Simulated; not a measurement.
# Mg2Sr2Sb2, PBE: a self-consistent calculation at fixed positions

Program: an electronic-structure code (development build), plane waves with its own PAW datasets. The cell is a known structure type with other elements put in, at an estimated volume. It was generated, and needn't be a real material.

## Input

Lengths are in Å, energies in eV and positions fractional. Keys for the starting density, mixing and convergence are left out.

```yaml
crystal:
  lattice:
    - [4.831227, 0.0, 0.0]
    - [0.0, 4.831227, 0.0]
    - [0.0, 0.0, 7.932641]
  atoms:
    - { symbol: Mg, position: [0.0, 0.0, 0.0] }
    - { symbol: Mg, position: [0.5, 0.5, 0.0] }
    - { symbol: Sr, position: [0.5, 0.0, 0.63839] }
    - { symbol: Sr, position: [0.0, 0.5, 0.36161] }
    - { symbol: Sb, position: [0.5, 0.0, 0.22429] }
    - { symbol: Sb, position: [0.0, 0.5, 0.77571] }
kpoints:
  mp_grid: { grid: [4, 4, 3], shift: [0.0, 0.0, 0.0] }
magnetization:
  spin_polarized: false
scf:
  occupations: { method: fermi_dirac, width: 0.136 }
  lower_state_search: "off"
hamiltonian:
  pseudopotentials: { kind: paw }
  xc: pbe
basis:
  ecutwfc: 420
```

## Result

- Free energy: -23908.6699 eV per cell, -3984.7783 eV per atom (its zero depends on the PAW datasets)
- Energy extrapolated to zero smearing: -23908.5139 eV per cell
- Valence electrons: 70
- k-points at the start of the run: 12
- Spin: not polarised

Electrons near each atom are the smooth valence density's integral over a sphere (radii in Å: Mg 1.40, Sr 1.40, Sb 1.40). The spheres may overlap, only waves up to 11 Å⁻¹ are summed, and the values aren't ionic charges.

| Atom | Electrons |
|---|---|
| Mg 1 | 8.86 |
| Mg 2 | 8.86 |
| Sr 3 | 8.03 |
| Sr 4 | 8.03 |
| Sb 5 | 13.17 |
| Sb 6 | 13.17 |

Long-wave Fourier components of the smooth valence density, as its integral over the cell times exp(-iG·r), in electrons:

| h k l | d, Å | Re | Im |
|---|---|---|---|
| 0 0 1 | 7.933 | 11.9 | 0.00 |
| 0 1 1 | 4.126 | 0.00 | -12.4 |
| 0 1 -1 | 4.126 | 0.00 | 12.4 |
| 1 0 1 | 4.126 | 0.00 | 12.4 |
| 1 0 -1 | 4.126 | 0.00 | -12.4 |
| 0 0 2 | 3.966 | -6.82 | 0.00 |
| 1 1 0 | 3.416 | -15.3 | 0.00 |
| 1 -1 0 | 3.416 | -15.3 | 0.00 |
| 1 1 1 | 3.138 | 17.6 | 0.00 |
| 1 1 -1 | 3.138 | 17.6 | 0.00 |
| 1 -1 1 | 3.138 | 17.6 | 0.00 |
| 1 -1 -1 | 3.138 | 17.6 | 0.00 |
| 0 1 2 | 3.066 | 0.00 | -15.0 |
| 0 1 -2 | 3.066 | 0.00 | 15.0 |

This state isn't known to be the ground state.
